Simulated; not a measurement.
# Mg4Bi4Ca2, r2SCAN: a self-consistent calculation at fixed positions

Program: an electronic-structure code (development build), plane waves with its own PAW datasets. The cell is a known structure type with other elements put in, at an estimated volume, with no exact symmetry. It was generated, and needn't be a real material.

## Input

Lengths are in Å, energies in eV and positions fractional. Keys for the starting density, mixing and convergence are left out.

```yaml
crystal:
  lattice:
    - [7.25512685, 4.23169977, 0.08480525]
    - [-2.41906271, 4.23289073, -0.03766367]
    - [0.0994254, -0.01321012, 7.97047872]
  atoms:
    - { symbol: Mg, position: [0.150435, 0.501641, 0.615755] }
    - { symbol: Mg, position: [0.684993, 0.991755, 0.624866] }
    - { symbol: Mg, position: [0.319778, 0.016592, 0.380823] }
    - { symbol: Mg, position: [0.85163, 0.510126, 0.355855] }
    - { symbol: Bi, position: [0.174776, 0.541166, 0.253605] }
    - { symbol: Bi, position: [0.667775, 0.9817, 0.236678] }
    - { symbol: Bi, position: [0.3139, 0.00896, 0.725868] }
    - { symbol: Bi, position: [0.824391, 0.517387, 0.76136] }
    - { symbol: Ca, position: [0.99533, 0.012042, 0.99261] }
    - { symbol: Ca, position: [0.498098, 0.483772, 0.006491] }
kpoints:
  mp_grid: { grid: [2, 4, 3], shift: [0.0, 0.5, 0.5] }
magnetization:
  spin_polarized: false
scf:
  occupations: { method: gaussian, width: 0.123 }
  lower_state_search: "off"
hamiltonian:
  pseudopotentials: { kind: paw }
  xc: r2scan
basis:
  ecutwfc: 500
```

## Result

- Free energy: -60999.5748 eV per cell, -6099.9575 eV per atom (its zero depends on the PAW datasets)
- Energy extrapolated to zero smearing: -60999.5748 eV per cell
- Valence electrons: 120
- k-points at the start of the run: 12
- Spin: not polarised

Electrons near each atom are the smooth valence density's integral over a sphere (radii in Å: Mg 1.40, Bi 1.40, Ca 1.40). The spheres may overlap, only waves up to 11 Å⁻¹ are summed, and the values aren't ionic charges.

| Atom | Electrons |
|---|---|
| Mg 1 | 8.84 |
| Mg 2 | 8.75 |
| Mg 3 | 8.85 |
| Mg 4 | 8.77 |
| Bi 5 | 13.07 |
| Bi 6 | 13.00 |
| Bi 7 | 13.04 |
| Bi 8 | 13.03 |
| Ca 9 | 8.28 |
| Ca 10 | 8.27 |

Long-wave Fourier components of the smooth valence density, as the integral over the cell of the density times exp(-iG·r), in electrons:

| h k l | d, Å | Re | Im |
|---|---|---|---|
| 1 0 0 | 8.398 | 3.64 | -0.49 |
| 0 0 1 | 7.968 | -8.61 | -0.96 |
| 1 0 1 | 5.839 | -2.18 | 6.30 |
| 1 0 -1 | 5.723 | -0.50 | 3.61 |
| 0 1 0 | 4.875 | 0.33 | 3.78 |
| 1 1 0 | 4.233 | -22.8 | 1.75 |
| 1 -1 0 | 4.199 | -19.3 | -2.54 |
| 2 0 0 | 4.199 | -27.0 | -0.62 |
| 0 1 -1 | 4.187 | -4.65 | -2.59 |
| 0 1 1 | 4.130 | 1.08 | 0.41 |
| 0 0 2 | 3.984 | -27.4 | -3.00 |
| 1 -1 1 | 3.752 | 38.1 | 4.81 |
| 2 0 1 | 3.746 | 11.2 | -1.94 |
| 1 1 -1 | 3.743 | 8.13 | 1.01 |

This state isn't known to be the ground state.
